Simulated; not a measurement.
# YOs2Si2, a composed functional +U: a self-consistent calculation at fixed positions

Program: an electronic-structure code (development build), plane waves with its own PAW datasets. The cell is strained, with displaced atoms. It was generated, and needn't be a real material.

## Input

Lengths are in Å, energies in eV and positions fractional. Keys for the starting density, mixing and convergence are left out.

```yaml
crystal:
  lattice:
    - [0.060318, 4.195386, 0.015344]
    - [4.013324, 0.060318, -0.045685]
    - [2.09035, 2.109874, -4.753733]
  atoms:
    - { symbol: "Y", position: [0.98009, 0.040379, 0.016999] }
    - { symbol: Os, position: [0.726119, 0.220856, 0.495955] }
    - { symbol: Os, position: [0.233849, 0.741274, 0.494761] }
    - { symbol: Si, position: [0.401582, 0.399479, 0.220121] }
    - { symbol: Si, position: [0.59733, 0.618738, 0.766418] }
kpoints:
  mp_grid: { grid: [5, 5, 4], shift: [0.5, 0.0, 0.5] }
magnetization:
  spin_polarized: false
scf:
  occupations: { method: fermi_dirac }
  lower_state_search: "off"
hamiltonian:
  pseudopotentials: { kind: paw }
  xc: { exchange: r2scan, correlation: pbe }
  hubbard:
    projectors: all-electron-ortho-atomic
    sites: [{ species: Os, l: d, u_eff: 1.87 }]
basis:
  ecutwfc: 500
```

## Result

- Free energy: -27927.5809 eV per cell, -5585.5162 eV per atom (its zero depends on the PAW datasets)
- Energy extrapolated to zero smearing: -27927.5314 eV per cell
- Valence electrons: 51
- k-points at the start of the run: 50
- Spin: not polarised

Electrons near each atom are the smooth valence density's integral over a sphere (radii in Å: Y 1.40, Os 1.40, Si 1.40). The spheres may overlap, only waves up to 11 Å⁻¹ are summed, and the values aren't ionic charges.

| Atom | Electrons |
|---|---|
| Y 1 | 8.94 |
| Os 2 | 15.26 |
| Os 3 | 15.20 |
| Si 4 | 4.32 |
| Si 5 | 4.34 |

Eigenvalues of the Hubbard occupation matrices (for one spin):

- Os 2 5d: 0.62 0.71 0.74 0.78 0.80
- Os 3 5d: 0.62 0.71 0.75 0.76 0.80

Long-wave Fourier components of the smooth valence density, as its integral over the cell times exp(-iG·r), in electrons:

| h k l | d, Å | Re | Im |
|---|---|---|---|
| 0 0 1 | 4.737 | -16.9 | -1.56 |
| 1 0 0 | 3.846 | 3.01 | 0.77 |
| 1 0 1 | 3.824 | 4.58 | 0.07 |
| 0 1 1 | 3.724 | 2.13 | -2.51 |
| 0 1 0 | 3.664 | 4.96 | -1.33 |
| 1 1 1 | 2.942 | -10.2 | -6.19 |
| 1 -1 0 | 2.857 | -10.9 | 1.87 |
| 1 0 -1 | 2.533 | 5.04 | 0.98 |
| 1 0 2 | 2.513 | 4.59 | -0.35 |
| 1 1 2 | 2.512 | 18.0 | 3.07 |
| 0 1 2 | 2.510 | 5.12 | -1.70 |
| 1 1 0 | 2.487 | 18.4 | 3.00 |
| 1 -1 -1 | 2.470 | 18.3 | 1.53 |
| 0 1 -1 | 2.454 | 3.47 | -0.72 |

This state isn't known to be the ground state.
